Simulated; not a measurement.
# Se2Na4, PBE: a self-consistent calculation at fixed positions

Program: an electronic-structure code (development build), plane waves with its own PAW datasets. The cell is strained, with displaced atoms. It was generated, and needn't be a real material.

## Input

Lengths are in Å, energies in eV and positions fractional. Keys for the starting density, mixing and convergence are left out.

```yaml
crystal:
  lattice:
    - [-3.548876, 0.035609, 3.432429]
    - [3.476247, 0.003863, 3.3598]
    - [-0.031746, 6.920106, 0.039472]
  atoms:
    - { symbol: Se, position: [0.96454, 0.933138, 0.96206] }
    - { symbol: Se, position: [0.530191, 0.479296, 0.45814] }
    - { symbol: Na, position: [0.911781, 0.470687, 0.190793] }
    - { symbol: Na, position: [0.474186, 0.914404, 0.727187] }
    - { symbol: Na, position: [0.060604, 0.569839, 0.793431] }
    - { symbol: Na, position: [0.502733, 0.974705, 0.268327] }
kpoints:
  mp_grid: { grid: [4, 4, 3], shift: [0.0, 0.0, 0.0] }
magnetization:
  spin_polarized: false
scf:
  occupations: { method: fermi_dirac, width: 0.0155 }
  lower_state_search: "off"
hamiltonian:
  pseudopotentials: { kind: paw }
  xc: pbe
basis:
  ecutwfc: 420
```

## Result

- Free energy: -16888.1779 eV per cell, -2814.6963 eV per atom (its zero depends on the PAW datasets)
- Energy extrapolated to zero smearing: -16888.1779 eV per cell
- Valence electrons: 68
- k-points at the start of the run: 26
- Spin: not polarised

Electrons near each atom are the smooth valence density's integral over a sphere (radii in Å: Se 1.40, Na 1.40). The spheres may overlap, only waves up to 11 Å⁻¹ are summed, and the values aren't ionic charges.

| Atom | Electrons |
|---|---|
| Se 1 | 15.14 |
| Se 2 | 15.03 |
| Na 3 | 8.37 |
| Na 4 | 8.28 |
| Na 5 | 8.61 |
| Na 6 | 8.31 |

Long-wave Fourier components of the smooth valence density, as its integral over the cell times exp(-iG·r), in electrons:

| h k l | d, Å | Re | Im |
|---|---|---|---|
| 0 0 1 | 6.920 | 3.12 | -0.16 |
| 1 0 0 | 4.934 | -1.68 | 5.83 |
| 0 1 0 | 4.832 | -1.40 | 10.9 |
| 1 0 1 | 4.045 | 38.0 | 8.43 |
| 1 0 -1 | 3.990 | 23.0 | -5.89 |
| 0 1 1 | 3.965 | 9.14 | 11.9 |
| 0 1 -1 | 3.958 | 26.0 | 0.92 |
| 1 -1 0 | 3.512 | -3.78 | -5.31 |
| 0 0 2 | 3.460 | -3.71 | 10.0 |
| 1 1 0 | 3.395 | -0.86 | 1.31 |
| 1 -1 1 | 3.143 | -5.61 | -0.67 |
| 1 -1 -1 | 3.120 | 1.53 | 0.08 |
| 1 1 1 | 3.062 | -10.9 | 8.49 |
| 1 1 -1 | 3.035 | 3.74 | 6.51 |

This state isn't known to be the ground state.
